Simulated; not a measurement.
# Ru3B2Th, a composed functional: a self-consistent calculation at fixed positions

Program: an electronic-structure code (development build), plane waves with its own PAW datasets. The cell is disordered. It was generated, and needn't be a real material.

## Input

Lengths are in Å, energies in eV and positions fractional. Keys for the starting density, mixing and convergence are left out.

```yaml
crystal:
  lattice:
    - [3.636441, 0.240526, 0.142537]
    - [0.551612, 4.65981, -1.237317]
    - [0.120357, -0.364068, 5.198524]
  atoms:
    - { symbol: Ru, position: [0.870997, 0.591396, 0.867732] }
    - { symbol: Ru, position: [0.090329, 0.21397, 0.41159] }
    - { symbol: Ru, position: [0.763448, 0.146393, 0.995843] }
    - { symbol: B, position: [0.416664, 0.321742, 0.744377] }
    - { symbol: B, position: [0.206193, 0.394762, 0.103138] }
    - { symbol: Th, position: [0.683355, 0.772631, 0.430827] }
kpoints:
  mp_grid: { grid: [5, 4, 4], shift: [0.5, 0.0, 0.0] }
magnetization:
  spin_polarized: false
scf:
  occupations: { method: fermi_dirac }
  lower_state_search: "off"
hamiltonian:
  pseudopotentials: { kind: paw }
  xc:
    exchange: { pbe: { weight: 1.0, kappa: 0.593, mu: 0.1969 } }
    correlation: { pbe: { weight: 1.0, beta: 0.0835 } }
basis:
  ecutwfc: 420
```

## Result

- Free energy: -31034.3716 eV per cell, -5172.3953 eV per atom (its zero depends on the PAW datasets)
- Energy extrapolated to zero smearing: -31034.2880 eV per cell
- Valence electrons: 66
- k-points at the start of the run: 42
- Spin: not polarised

Electrons near each atom are the smooth valence density's integral over a sphere (radii in Å: Ru 1.40, B 1.15, Th 1.40). The spheres may overlap, only waves up to 11 Å⁻¹ are summed, and the values aren't ionic charges.

| Atom | Electrons |
|---|---|
| Ru 1 | 15.72 |
| Ru 2 | 15.64 |
| Ru 3 | 15.62 |
| B 4 | 3.14 |
| B 5 | 3.31 |
| Th 6 | 8.91 |

Long-wave Fourier components of the smooth valence density, as its integral over the cell times exp(-iG·r), in electrons:

| h k l | d, Å | Re | Im |
|---|---|---|---|
| 0 0 1 | 4.906 | 5.55 | 0.73 |
| 0 1 0 | 4.511 | -1.72 | -11.8 |
| 0 1 -1 | 4.064 | 3.20 | 7.24 |
| 1 0 0 | 3.571 | 14.8 | 15.4 |
| 1 1 0 | 3.111 | -10.0 | -5.14 |
| 1 0 1 | 3.065 | -6.70 | 14.5 |
| 0 1 1 | 2.877 | -8.84 | -6.79 |
| 1 1 -1 | 2.793 | 10.6 | 14.8 |
| 1 0 -1 | 2.737 | 6.31 | 13.7 |
| 1 -1 1 | 2.584 | -3.38 | -10.2 |
| 1 -1 0 | 2.566 | 1.58 | 4.88 |
| 0 1 -2 | 2.540 | 6.30 | -4.24 |
| 1 1 1 | 2.489 | 1.72 | 7.59 |
| 0 0 2 | 2.453 | 11.3 | 15.9 |

This state isn't known to be the ground state.
